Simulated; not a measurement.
# InEu3N, PBE +U with spin-orbit coupling: a self-consistent calculation at fixed positions

Program: an electronic-structure code (development build), plane waves with its own PAW datasets. The cell is a known structure type with other elements put in, at an estimated volume. It was generated, and needn't be a real material.

## Input

Lengths are in Å, energies in eV and positions fractional. Keys for the starting density, mixing and convergence are left out.

```yaml
crystal:
  lattice:
    - [4.999188, 0.0, 0.0]
    - [0.0, 4.999188, 0.0]
    - [0.0, 0.0, 4.999188]
  atoms:
    - { symbol: In, position: [0.0, 0.0, 0.0] }
    - { symbol: Eu, position: [0.5, 0.5, 0.0], spin: 7, spin_axis: [0.71204, 0.31626, 0.62688] }
    - { symbol: Eu, position: [0.0, 0.5, 0.5], spin: 7, spin_axis: [0.71204, 0.31626, 0.62688] }
    - { symbol: Eu, position: [0.5, 0.0, 0.5], spin: 7, spin_axis: [0.71204, 0.31626, 0.62688] }
    - { symbol: "N", position: [0.5, 0.5, 0.5] }
kpoints:
  mp_grid: { grid: [4, 4, 4], shift: [0.0, 0.0, 0.0] }
magnetization:
  noncollinear: true
  spin_orbit: true
scf:
  occupations: { method: fermi_dirac }
hamiltonian:
  pseudopotentials: { kind: paw_fr }
  xc: pbe
  hubbard:
    projectors: all-electron-ortho-atomic
    sites: [{ species: Eu, l: f, u_eff: 5.32 }]
basis:
  ecutwfc: 420
```

## Result

- Free energy: -32312.8459 eV per cell, -6462.5692 eV per atom (its zero depends on the PAW datasets)
- Energy extrapolated to zero smearing: -32312.7673 eV per cell
- Valence electrons: 69
- k-points at the start of the run: 36
- Spin: spinor wavefunctions
- Total spin moment of the cell: about (17.1, 3.9, 12.3) μB

Electrons near each atom are the smooth valence density's integral over a sphere (radii in Å: In 1.40, Eu 1.40, N 1.02). The spheres may overlap, only waves up to 11 Å⁻¹ are summed, and the values aren't ionic charges. The spin moments are the program's own, under a smooth weight round each atom that overlaps its neighbours', so an atom can show some of a neighbour's spin and they needn't add up to the total.

| Atom | Electrons | Spin moment (x, y, z), μB |
|---|---|---|
| In 1 | 11.49 | 0.06, 0.01, 0.04 |
| Eu 2 | 14.94 | 5.30, 1.22, 3.50 |
| Eu 3 | 14.95 | 5.00, 1.26, 3.91 |
| Eu 4 | 14.94 | 5.18, 1.08, 3.72 |
| N 5 | 4.78 | -0.12, -0.03, -0.09 |

Eigenvalues of the Hubbard occupation matrices (spin and orbital together):

- Eu 2 4f: 0.00 0.00 0.00 0.00 0.00 0.00 0.01 0.96 0.98 0.99 0.99 0.99 0.99 0.99
- Eu 3 4f: 0.00 0.00 0.00 0.00 0.00 0.00 0.01 0.96 0.98 0.99 0.99 0.99 0.99 0.99
- Eu 4 4f: 0.00 0.00 0.00 0.00 0.00 0.00 0.01 0.96 0.98 0.99 0.99 0.99 0.99 0.99

Long-wave Fourier components of the smooth valence density, as the integral over the cell of the density times exp(-iG·r), in electrons:

| h k l | d, Å | Re | Im |
|---|---|---|---|
| 0 0 1 | 4.999 | -7.53 | 0.00 |
| 0 1 0 | 4.999 | -7.53 | 0.00 |
| 1 0 0 | 4.999 | -7.53 | 0.00 |
| 0 1 1 | 3.535 | 1.53 | 0.00 |
| 0 1 -1 | 3.535 | 1.53 | 0.00 |
| 1 0 1 | 3.535 | 1.52 | 0.00 |
| 1 0 -1 | 3.535 | 1.52 | 0.00 |
| 1 1 0 | 3.535 | 1.53 | 0.00 |
| 1 -1 0 | 3.535 | 1.53 | 0.00 |
| 1 1 1 | 2.886 | 32.2 | 0.00 |
| 1 1 -1 | 2.886 | 32.2 | 0.00 |
| 1 -1 1 | 2.886 | 32.2 | 0.00 |
| 1 -1 -1 | 2.886 | 32.2 | 0.00 |
| 0 0 2 | 2.500 | 33.8 | 0.00 |

This state isn't known to be the ground state.
